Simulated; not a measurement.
# BaFe2Ni2O8, a composed functional +U: a self-consistent calculation at fixed positions

Program: an electronic-structure code (development build), plane waves with its own PAW datasets. The cell is a known structure type with other elements put in, at an estimated volume. It was generated, and needn't be a real material.

## Input

Lengths are in Å, energies in eV and positions fractional. Keys for the starting density, mixing and convergence are left out.

```yaml
crystal:
  lattice:
    - [2.50000699, 4.33013641, 0.0]
    - [-2.50000699, 4.33013641, 0.0]
    - [0.0, -2.88675727, 7.38794181]
  atoms:
    - { symbol: Ba, position: [0.0, 0.0, 0.0] }
    - { symbol: Fe, position: [0.42458, 0.42458, 0.27374] }
    - { symbol: Fe, position: [0.57542, 0.57542, 0.72626] }
    - { symbol: Ni, position: [0.16972, 0.16972, 0.50916] }
    - { symbol: Ni, position: [0.83028, 0.83028, 0.49084] }
    - { symbol: O, position: [0.3507, 0.3507, 0.0521] }
    - { symbol: O, position: [0.6493, 0.6493, 0.9479] }
    - { symbol: O, position: [0.8775, 0.5655, 0.6585] }
    - { symbol: O, position: [0.2155, 0.8775, 0.6585] }
    - { symbol: O, position: [0.5655, 0.2155, 0.6585] }
    - { symbol: O, position: [0.1225, 0.4345, 0.3415] }
    - { symbol: O, position: [0.7845, 0.1225, 0.3415] }
    - { symbol: O, position: [0.4345, 0.7845, 0.3415] }
kpoints:
  mp_grid: { grid: [4, 4, 3], shift: [0.5, 0.5, 0.5] }
magnetization:
  spin_polarized: false
scf:
  occupations: { method: fermi_dirac }
  lower_state_search: "off"
hamiltonian:
  pseudopotentials: { kind: paw }
  xc: { exchange: { slater: 0.49, b88: 0.51 }, correlation: pbe }
  hubbard:
    projectors: all-electron-ortho-atomic
    sites: [{ species: Ni, l: d, u_eff: 2.13 }]
basis:
  ecutwfc: 420
```

## Result

- Free energy: -30781.4019 eV per cell, -2367.8001 eV per atom (its zero depends on the PAW datasets)
- Energy extrapolated to zero smearing: -30781.1883 eV per cell
- Valence electrons: 126
- k-points at the start of the run: 24
- Spin: not polarised

Electrons near each atom are the smooth valence density's integral over a sphere (radii in Å: Ba 1.40, Fe 1.40, Ni 1.38, O 0.95). The spheres may overlap, only waves up to 11 Å⁻¹ are summed, and the values aren't ionic charges.

| Atom | Electrons |
|---|---|
| Ba 1 | 7.29 |
| Fe 2 | 18.21 |
| Fe 3 | 18.21 |
| Ni 4 | 17.86 |
| Ni 5 | 17.86 |
| O 6 | 5.63 |
| O 7 | 5.63 |
| O 8 | 5.61 |
| O 9 | 5.61 |
| O 10 | 5.61 |
| O 11 | 5.61 |
| O 12 | 5.61 |
| O 13 | 5.61 |

Eigenvalues of the Hubbard occupation matrices (for one spin):

- Ni 4 3d: 0.65 0.65 0.98 0.98 0.98
- Ni 5 3d: 0.65 0.65 0.98 0.98 0.98

Long-wave Fourier components of the smooth valence density, as its integral over the cell times exp(-iG·r), in electrons:

| h k l | d, Å | Re | Im |
|---|---|---|---|
| 0 0 1 | 7.388 | -38.0 | 0.00 |
| 0 1 0 | 4.250 | -8.93 | 0.00 |
| 1 0 0 | 4.250 | -8.93 | 0.00 |
| 1 1 -1 | 4.250 | -8.93 | 0.00 |
| 0 1 -1 | 4.033 | 1.97 | 0.00 |
| 1 0 -1 | 4.033 | 1.97 | 0.00 |
| 1 1 0 | 4.033 | 1.97 | 0.00 |
| 0 0 2 | 3.694 | 5.84 | 0.00 |
| 0 1 1 | 3.412 | -24.6 | 0.00 |
| 1 0 1 | 3.412 | -24.6 | 0.00 |
| 1 1 -2 | 3.412 | -24.6 | 0.00 |
| 0 1 -2 | 3.098 | 35.0 | 0.00 |
| 1 0 -2 | 3.098 | 35.0 | 0.00 |
| 1 1 1 | 3.098 | 35.0 | 0.00 |

This state isn't known to be the ground state.
